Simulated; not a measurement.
# Lu2O8V2, PBE: a self-consistent calculation at fixed positions

Program: an electronic-structure code (development build), plane waves with its own PAW datasets. The cell is a known structure type with other elements put in, at an estimated volume. It was generated, and needn't be a real material.

## Input

Lengths are in Å, energies in eV and positions fractional. Keys for the starting density, mixing and convergence are left out.

```yaml
crystal:
  lattice:
    - [-3.526515, 3.526515, 3.110183]
    - [3.526515, -3.526515, 3.110183]
    - [3.526515, 3.526515, -3.110183]
  atoms:
    - { symbol: Lu, position: [0.0, 0.0, 0.0] }
    - { symbol: Lu, position: [0.75, 0.25, 0.5] }
    - { symbol: O, position: [0.511, 0.331, 0.18] }
    - { symbol: O, position: [0.081, 0.401, 0.32] }
    - { symbol: O, position: [0.151, 0.331, 0.82] }
    - { symbol: O, position: [0.081, 0.761, 0.68] }
    - { symbol: O, position: [0.239, 0.919, 0.32] }
    - { symbol: O, position: [0.669, 0.489, 0.82] }
    - { symbol: O, position: [0.599, 0.919, 0.68] }
    - { symbol: O, position: [0.669, 0.849, 0.18] }
    - { symbol: V, position: [0.5, 0.5, 0.0] }
    - { symbol: V, position: [0.25, 0.75, 0.5] }
kpoints:
  mp_grid: { grid: [4, 4, 4], shift: [0.5, 0.5, 0.5] }
magnetization:
  spin_polarized: false
scf:
  occupations: { method: fermi_dirac }
  lower_state_search: "off"
hamiltonian:
  pseudopotentials: { kind: paw }
  xc: pbe
basis:
  ecutwfc: 420
```

## Result

- Free energy: -39844.3469 eV per cell, -3320.3622 eV per atom (its zero depends on the PAW datasets)
- Energy extrapolated to zero smearing: -39844.3469 eV per cell
- Valence electrons: 124
- k-points at the start of the run: 11
- Spin: not polarised

Electrons near each atom are the smooth valence density's integral over a sphere (radii in Å: Lu 1.40, O 0.95, V 1.40). The spheres may overlap, only waves up to 11 Å⁻¹ are summed, and the values aren't ionic charges.

| Atom | Electrons |
|---|---|
| Lu 1 | 22.85 |
| Lu 2 | 22.85 |
| O 3 | 5.81 |
| O 4 | 5.81 |
| O 5 | 5.81 |
| O 6 | 5.81 |
| O 7 | 5.81 |
| O 8 | 5.81 |
| O 9 | 5.81 |
| O 10 | 5.81 |
| V 11 | 15.83 |
| V 12 | 15.83 |

Long-wave Fourier components of the smooth valence density, as its integral over the cell times exp(-iG·r), in electrons:

| h k l | d, Å | Re | Im |
|---|---|---|---|
| 1 0 -1 | 4.665 | 8.29 | -8.29 |
| 0 1 0 | 4.665 | 8.29 | -8.29 |
| 0 1 -1 | 4.665 | 8.29 | 8.29 |
| 1 0 0 | 4.665 | 8.29 | 8.29 |
| 1 -1 -1 | 3.526 | 62.4 | 0.00 |
| 1 -1 1 | 3.526 | 62.4 | 0.00 |
| 0 1 1 | 2.813 | 1.60 | 1.60 |
| 0 1 -2 | 2.813 | 1.60 | -1.60 |
| 1 0 1 | 2.813 | 1.60 | -1.60 |
| 1 0 -2 | 2.813 | 1.60 | 1.60 |
| 1 -2 0 | 2.813 | 1.60 | -1.60 |
| 1 -2 1 | 2.813 | 1.60 | 1.60 |
| 2 -1 0 | 2.813 | 1.60 | -1.60 |
| 2 -1 -1 | 2.813 | 1.60 | 1.60 |

This state isn't known to be the ground state.
